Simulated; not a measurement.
# SmAs, PBE: a self-consistent calculation at fixed positions

Program: an electronic-structure code (development build), plane waves with its own PAW datasets. The cell is a known structure type with other elements put in, at an estimated volume. It was generated, and needn't be a real material.

## Input

Lengths are in Å, energies in eV and positions fractional. Keys for the starting density, mixing and convergence are left out.

```yaml
crystal:
  lattice:
    - [0.0, 3.089444, 3.089444]
    - [3.089444, 0.0, 3.089444]
    - [3.089444, 3.089444, 0.0]
  atoms:
    - { symbol: Sm, position: [0.0, 0.0, 0.0] }
    - { symbol: As, position: [0.25, 0.25, 0.25] }
kpoints:
  mp_grid: { grid: [5, 5, 5], shift: [0.0, 0.0, 0.0] }
magnetization:
  spin_polarized: false
scf:
  occupations: { method: tetrahedron }
  lower_state_search: "off"
hamiltonian:
  pseudopotentials: { kind: paw }
  xc: pbe
basis:
  ecutwfc: 420
```

## Result

- Free energy: -13097.0032 eV per cell, -6548.5016 eV per atom (its zero depends on the PAW datasets)
- Valence electrons: 31
- k-points at the start of the run: 10
- Spin: not polarised

Electrons near each atom are the smooth valence density's integral over a sphere (radii in Å: Sm 1.40, As 1.40). The spheres may overlap, only waves up to 11 Å⁻¹ are summed, and the values aren't ionic charges.

| Atom | Electrons |
|---|---|
| Sm 1 | 13.84 |
| As 2 | 14.42 |

Long-wave Fourier components of the smooth valence density, as its integral over the cell times exp(-iG·r), in electrons:

| h k l | d, Å | Re | Im |
|---|---|---|---|
| 0 0 1 | 3.567 | 10.0 | -11.3 |
| 0 1 0 | 3.567 | 10.0 | -11.3 |
| 1 0 0 | 3.567 | 10.0 | -11.3 |
| 1 1 1 | 3.567 | 10.0 | 11.3 |
| 0 1 1 | 3.089 | -1.38 | 0.00 |
| 1 0 1 | 3.089 | -1.38 | 0.00 |
| 1 1 0 | 3.089 | -1.38 | 0.00 |
| 0 1 -1 | 2.185 | 13.7 | 0.00 |
| 1 0 -1 | 2.185 | 13.7 | 0.00 |
| 1 1 2 | 2.185 | 13.7 | 0.00 |
| 1 2 1 | 2.185 | 13.7 | 0.00 |
| 1 -1 0 | 2.185 | 13.7 | 0.00 |
| 2 1 1 | 2.185 | 13.7 | 0.00 |
| 0 1 2 | 1.863 | 4.43 | 6.54 |

A later search on this cell and these settings reached a state 24 meV per atom lower, so the state above isn't the ground state.
